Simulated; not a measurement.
# O16Ag4Ga4Cl4Cd4Bi4, r2SCAN: a self-consistent calculation at fixed positions

Program: an electronic-structure code (development build), plane waves with its own PAW datasets. The cell is a stack of two films. It was generated, and needn't be a real material.

## Input

Lengths are in Å, energies in eV and positions fractional. Keys for the starting density, mixing and convergence are left out.

```yaml
crystal:
  lattice:
    - [3.555794, 0.17073, 0.021348]
    - [0.269699, -10.402287, 0.168892]
    - [0.100044, -0.273007, 16.522553]
  atoms:
    - { symbol: O, position: [0.3412, 0.546685, 0.115485] }
    - { symbol: O, position: [0.807936, 0.582192, 0.277376] }
    - { symbol: O, position: [0.093178, 0.046978, 0.140297] }
    - { symbol: O, position: [0.557779, 0.099069, 0.302615] }
    - { symbol: O, position: [0.177458, 0.865126, 0.060369] }
    - { symbol: O, position: [0.683634, 0.910515, 0.222969] }
    - { symbol: O, position: [0.906422, 0.374029, 0.092188] }
    - { symbol: O, position: [0.391979, 0.413505, 0.249055] }
    - { symbol: Ag, position: [0.261181, 0.696205, 0.083303] }
    - { symbol: Ag, position: [0.741773, 0.743853, 0.250365] }
    - { symbol: Ag, position: [0.010058, 0.217575, 0.114603] }
    - { symbol: Ag, position: [0.501275, 0.256314, 0.26637] }
    - { symbol: Ga, position: [0.416435, 0.435687, 0.015857] }
    - { symbol: Ga, position: [0.871432, 0.485063, 0.181094] }
    - { symbol: Ga, position: [0.638194, 0.955361, 0.104085] }
    - { symbol: Ga, position: [0.126854, 0.00151, 0.263914] }
    - { symbol: O, position: [0.330328, 0.29089, 0.460537] }
    - { symbol: O, position: [0.305263, 0.13363, 0.771476] }
    - { symbol: O, position: [0.820638, 0.566571, 0.456859] }
    - { symbol: O, position: [0.843794, 0.408576, 0.758307] }
    - { symbol: O, position: [0.335932, 0.823739, 0.478277] }
    - { symbol: O, position: [0.315338, 0.658125, 0.781603] }
    - { symbol: O, position: [0.842658, 0.029, 0.440544] }
    - { symbol: O, position: [0.815002, 0.877151, 0.74707] }
    - { symbol: Cl, position: [0.824956, 0.168075, 0.620421] }
    - { symbol: Cl, position: [0.838892, 0.008434, 0.927099] }
    - { symbol: Cl, position: [0.324047, 0.540287, 0.596358] }
    - { symbol: Cl, position: [0.313476, 0.373101, 0.907961] }
    - { symbol: Cd, position: [0.840648, 0.3151, 0.502897] }
    - { symbol: Cd, position: [0.814669, 0.155194, 0.812559] }
    - { symbol: Cd, position: [0.323832, 0.547537, 0.411487] }
    - { symbol: Cd, position: [0.313571, 0.393693, 0.71206] }
    - { symbol: Bi, position: [0.322624, 0.050818, 0.399583] }
    - { symbol: Bi, position: [0.315417, 0.895404, 0.707069] }
    - { symbol: Bi, position: [0.841707, 0.806332, 0.516216] }
    - { symbol: Bi, position: [0.800677, 0.653194, 0.822464] }
kpoints:
  mp_grid: { grid: [5, 2, 1], shift: [0.5, 0.0, 0.5] }
magnetization:
  spin_polarized: false
scf:
  occupations: { method: fermi_dirac }
  lower_state_search: "off"
hamiltonian:
  pseudopotentials: { kind: paw }
  xc: r2scan
basis:
  ecutwfc: 500
```

## Result

- Free energy: -141691.8512 eV per cell, -3935.8848 eV per atom (its zero depends on the PAW datasets)
- Energy extrapolated to zero smearing: -141691.7267 eV per cell
- Valence electrons: 392
- k-points at the start of the run: 6
- Spin: not polarised

Electrons near each atom are the smooth valence density's integral over a sphere (radii in Å: O 0.95, Ag 1.40, Ga 1.40, Cl 1.28, Cd 1.40, Bi 1.40). The spheres may overlap, only waves up to 11 Å⁻¹ are summed, and the values aren't ionic charges.

| Atom | Electrons |
|---|---|
| O 1 | 5.96 |
| O 2 | 5.76 |
| O 3 | 5.80 |
| O 4 | 6.09 |
| O 5 | 5.71 |
| O 6 | 5.86 |
| O 7 | 5.90 |
| O 8 | 5.80 |
| Ag 9 | 19.37 |
| Ag 10 | 19.11 |
| Ag 11 | 19.18 |
| Ag 12 | 19.43 |
| Ga 13 | 12.29 |
| Ga 14 | 12.42 |
| Ga 15 | 12.09 |
| Ga 16 | 12.51 |
| O 17 | 5.72 |
| O 18 | 5.72 |
| O 19 | 5.70 |
| O 20 | 5.73 |
| O 21 | 5.95 |
| O 22 | 5.92 |
| O 23 | 5.92 |
| O 24 | 5.92 |
| Cl 25 | 6.24 |
| Cl 26 | 6.22 |
| Cl 27 | 6.26 |
| Cl 28 | 6.38 |
| Cd 29 | 19.17 |
| Cd 30 | 19.24 |
| Cd 31 | 19.01 |
| Cd 32 | 19.19 |
| Bi 33 | 13.77 |
| Bi 34 | 13.14 |
| Bi 35 | 13.19 |
| Bi 36 | 13.14 |

Long-wave Fourier components of the smooth valence density, as its integral over the cell times exp(-iG·r), in electrons:

| h k l | d, Å | Re | Im |
|---|---|---|---|
| 0 0 1 | 16.515 | -4.57 | -49.4 |
| 0 1 0 | 10.399 | -12.5 | -21.6 |
| 0 1 1 | 8.934 | 9.21 | -1.50 |
| 0 1 -1 | 8.671 | -5.74 | 8.03 |
| 0 0 2 | 8.258 | -42.9 | -19.4 |
| 0 1 2 | 6.574 | -10.1 | 13.4 |
| 0 1 -2 | 6.365 | -22.7 | 0.67 |
| 0 0 3 | 5.505 | -54.3 | -65.9 |
| 0 2 0 | 5.199 | 4.33 | 6.73 |
| 0 2 1 | 5.007 | -13.1 | -17.5 |
| 0 1 3 | 4.933 | 2.98 | 10.5 |
| 0 2 -1 | 4.913 | 13.5 | 1.33 |
| 0 1 -3 | 4.800 | -1.33 | -5.04 |
| 0 2 2 | 4.467 | 43.0 | 29.8 |

This state isn't known to be the ground state.
